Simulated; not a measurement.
# DyIr2Ge2, revPBE +U with spin-orbit coupling: a self-consistent calculation at fixed positions

Program: an electronic-structure code (development build), plane waves with its own PAW datasets. The cell is a known structure type with other elements put in, then strained and with its atoms displaced. It was generated, and needn't be a real material.

## Input

Lengths are in Å, energies in eV and positions fractional. Keys for the starting density, mixing and convergence are left out.

```yaml
crystal:
  lattice:
    - [0.026566, 4.227571, 0.003317]
    - [4.196179, 0.026566, 0.000618]
    - [2.11062, 2.123034, -4.889666]
  atoms:
    - { symbol: Dy, position: [0.018792, 0.991943, 0.055773] }
    - { symbol: Ir, position: [0.738928, 0.275575, 0.522951] }
    - { symbol: Ir, position: [0.258064, 0.801828, 0.47901] }
    - { symbol: Ge, position: [0.373152, 0.369423, 0.25434] }
    - { symbol: Ge, position: [0.59837, 0.60043, 0.762318] }
kpoints:
  mp_grid: { grid: [5, 5, 4], shift: [0.0, 0.5, 0.5] }
magnetization:
  noncollinear: true
  spin_orbit: true
scf:
  occupations: { method: fermi_dirac, width: 0.0487 }
hamiltonian:
  pseudopotentials: { kind: paw_fr }
  xc: revpbe
  hubbard:
    projectors: all-electron-ortho-atomic
    sites: [{ species: Ir, l: d, u_eff: 1.27 }]
    double_counting: amf
basis:
  ecutwfc: 420
```

## Result

- Free energy: -43176.3641 eV per cell, -8635.2728 eV per atom (its zero depends on the PAW datasets)
- Energy extrapolated to zero smearing: -43176.2570 eV per cell
- Valence electrons: 82
- k-points at the start of the run: 50
- Spin: spinor wavefunctions, with every site's spin moment under 0.01 μB

Electrons near each atom are the smooth valence density's integral over a sphere (radii in Å: Dy 1.40, Ir 1.40, Ge 1.40). The spheres may overlap, only waves up to 11 Å⁻¹ are summed, and the values aren't ionic charges.

| Atom | Electrons |
|---|---|
| Dy 1 | 17.94 |
| Ir 2 | 16.27 |
| Ir 3 | 16.28 |
| Ge 4 | 13.80 |
| Ge 5 | 13.68 |

Eigenvalues of the Hubbard occupation matrices (spin and orbital together):

- Ir 2 5d: 0.68 0.68 0.79 0.79 0.82 0.82 0.86 0.86 0.88 0.88
- Ir 3 5d: 0.68 0.68 0.79 0.79 0.82 0.82 0.86 0.86 0.88 0.88

Long-wave Fourier components of the smooth valence density, as its integral over the cell times exp(-iG·r), in electrons:

| h k l | d, Å | Re | Im |
|---|---|---|---|
| 0 0 1 | 4.892 | -11.3 | -5.50 |
| 1 0 0 | 3.883 | -3.43 | -3.27 |
| 1 0 1 | 3.878 | -3.42 | -7.26 |
| 0 1 0 | 3.857 | 0.41 | -1.29 |
| 0 1 1 | 3.856 | 0.52 | -5.33 |
| 1 1 1 | 2.997 | 11.2 | 2.20 |
| 1 -1 0 | 2.959 | 12.5 | -7.20 |
| 1 0 -1 | 2.584 | 25.3 | 4.20 |
| 1 0 2 | 2.580 | 24.1 | -8.41 |
| 0 1 -1 | 2.575 | 17.9 | 6.93 |
| 0 1 2 | 2.575 | 18.3 | -6.07 |
| 1 1 0 | 2.557 | 29.4 | -4.19 |
| 1 1 2 | 2.554 | 22.4 | -11.9 |
| 1 -1 -1 | 2.533 | 27.4 | 6.25 |

A later search on this cell and these settings reached a state 586 meV per atom lower, so the state above isn't the ground state. An open f shell has many self-consistent states, and a run often ends in a higher one.
